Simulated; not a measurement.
# HgF2ZnHSb, r2SCAN: a self-consistent calculation at fixed positions

Program: an electronic-structure code (development build), plane waves with its own PAW datasets. The cell is a stack of two films. It was generated, and needn't be a real material.

## Input

Lengths are in Å, energies in eV and positions fractional. Keys for the starting density, mixing and convergence are left out.

```yaml
crystal:
  lattice:
    - [4.009322, -0.001424, 0.018441]
    - [2.003428, 3.399638, -0.012198]
    - [0.034299, -0.046, 7.261244]
  atoms:
    - { symbol: Hg, position: [0.438732, 0.166771, 0.207747] }
    - { symbol: F, position: [0.703592, 0.485227, 0.331553] }
    - { symbol: F, position: [0.031865, 0.826111, 0.123521] }
    - { symbol: Zn, position: [0.746009, 0.111698, 0.6214] }
    - { symbol: H, position: [0.470459, 0.823669, 0.810613] }
    - { symbol: Sb, position: [0.042142, 0.479831, 0.681466] }
kpoints:
  mp_grid: { grid: [5, 5, 3], shift: [0.0, 0.5, 0.0] }
magnetization:
  spin_polarized: false
scf:
  occupations: { method: fermi_dirac, width: 0.0604 }
  lower_state_search: "off"
hamiltonian:
  pseudopotentials: { kind: paw }
  xc: r2scan
basis:
  ecutwfc: 500
```

## Result

- Free energy: -25283.3580 eV per cell, -4213.8930 eV per atom (its zero depends on the PAW datasets)
- Energy extrapolated to zero smearing: -25283.3526 eV per cell
- Valence electrons: 62
- k-points at the start of the run: 38
- Spin: not polarised

Electrons near each atom are the smooth valence density's integral over a sphere (radii in Å: Hg 1.40, F 0.96, Zn 1.40, H 0.66, Sb 1.40). The spheres may overlap, only waves up to 11 Å⁻¹ are summed, and the values aren't ionic charges.

| Atom | Electrons |
|---|---|
| Hg 1 | 18.36 |
| F 2 | 6.68 |
| F 3 | 6.68 |
| Zn 4 | 11.81 |
| H 5 | 0.51 |
| Sb 6 | 13.43 |

Long-wave Fourier components of the smooth valence density, as its integral over the cell times exp(-iG·r), in electrons:

| h k l | d, Å | Re | Im |
|---|---|---|---|
| 0 0 1 | 7.261 | -7.01 | -7.42 |
| 0 0 2 | 3.630 | -22.1 | -24.6 |
| 1 0 0 | 3.455 | -0.09 | 5.56 |
| 1 1 0 | 3.453 | -9.33 | 15.3 |
| 0 1 0 | 3.400 | 1.21 | -13.5 |
| 1 0 1 | 3.137 | -6.67 | 6.47 |
| 1 1 1 | 3.120 | -0.37 | 2.96 |
| 1 1 -1 | 3.116 | -2.27 | 1.32 |
| 1 0 -1 | 3.102 | 2.27 | -26.2 |
| 0 1 -1 | 3.094 | 8.72 | 12.0 |
| 0 1 1 | 3.064 | 2.06 | -0.91 |
| 1 0 2 | 2.521 | 4.07 | -4.17 |
| 1 1 2 | 2.504 | 29.5 | 0.33 |
| 1 1 -2 | 2.500 | -6.58 | -6.74 |

This state isn't known to be the ground state.
